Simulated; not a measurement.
# WSr2O6Co, PBEsol with spin-orbit coupling: a self-consistent calculation at fixed positions

Program: an electronic-structure code (development build), plane waves with its own PAW datasets. The cell is strained, with displaced atoms. It was generated, and needn't be a real material.

## Input

Lengths are in Å, energies in eV and positions fractional. Keys for the starting density, mixing and convergence are left out.

```yaml
crystal:
  lattice:
    - [-0.003787, 3.952442, 3.939325]
    - [3.961574, 0.0169, 3.918639]
    - [3.908094, 3.878275, 0.070379]
  atoms:
    - { symbol: W, position: [0.004923, 0.971172, 0.970751] }
    - { symbol: Sr, position: [0.245217, 0.275273, 0.247435] }
    - { symbol: Sr, position: [0.765027, 0.758603, 0.718832] }
    - { symbol: O, position: [0.734234, 0.276483, 0.241267] }
    - { symbol: O, position: [0.264139, 0.769375, 0.21442] }
    - { symbol: O, position: [0.250129, 0.711339, 0.751438] }
    - { symbol: O, position: [0.735724, 0.270081, 0.745805] }
    - { symbol: O, position: [0.217349, 0.210225, 0.80985] }
    - { symbol: O, position: [0.770157, 0.721778, 0.235139] }
    - { symbol: Co, position: [0.481674, 0.510997, 0.529237] }
kpoints:
  mp_grid: { grid: [4, 4, 4], shift: [0.5, 0.0, 0.5] }
magnetization:
  noncollinear: true
  spin_orbit: true
scf:
  occupations: { method: fermi_dirac }
hamiltonian:
  pseudopotentials: { kind: paw_fr }
  xc: pbesol
total_charge: 1
basis:
  ecutwfc: 420
```

## Result

- Free energy: -25742.3808 eV per cell, -2574.2381 eV per atom (its zero depends on the PAW datasets)
- Energy extrapolated to zero smearing: -25742.3251 eV per cell
- Valence electrons: 86
- k-points at the start of the run: 32
- Spin: spinor wavefunctions, with every site's spin moment under 0.01 μB

Electrons near each atom are the smooth valence density's integral over a sphere (radii in Å: W 1.40, Sr 1.40, O 0.95, Co 1.39). The spheres may overlap, only waves up to 11 Å⁻¹ are summed, and the values aren't ionic charges.

| Atom | Electrons |
|---|---|
| W 1 | 13.42 |
| Sr 2 | 8.04 |
| Sr 3 | 8.02 |
| O 4 | 5.54 |
| O 5 | 5.63 |
| O 6 | 5.85 |
| O 7 | 5.70 |
| O 8 | 5.72 |
| O 9 | 5.69 |
| Co 10 | 17.76 |

Long-wave Fourier components of the smooth valence density, as its integral over the cell times exp(-iG·r), in electrons:

| h k l | d, Å | Re | Im |
|---|---|---|---|
| 1 0 0 | 4.555 | -3.29 | -1.89 |
| 1 1 1 | 4.550 | -5.34 | 4.86 |
| 0 1 0 | 4.523 | -7.17 | 2.77 |
| 0 0 1 | 4.441 | -1.81 | 3.93 |
| 0 1 1 | 3.936 | 19.9 | -0.05 |
| 1 0 1 | 3.906 | 20.7 | -2.04 |
| 1 1 0 | 3.893 | 21.2 | 0.80 |
| 1 -1 0 | 2.793 | 18.2 | -1.19 |
| 2 1 1 | 2.790 | 18.2 | 1.19 |
| 1 2 1 | 2.786 | 18.0 | -5.33 |
| 1 1 2 | 2.752 | 16.5 | -2.35 |
| 1 0 -1 | 2.750 | 17.9 | -1.66 |
| 0 1 -1 | 2.725 | 18.6 | -0.99 |
| 0 2 1 | 2.382 | -3.60 | 6.12 |

A later search on this cell and these settings reached a state 4.1 meV per atom lower, so the state above isn't the ground state.
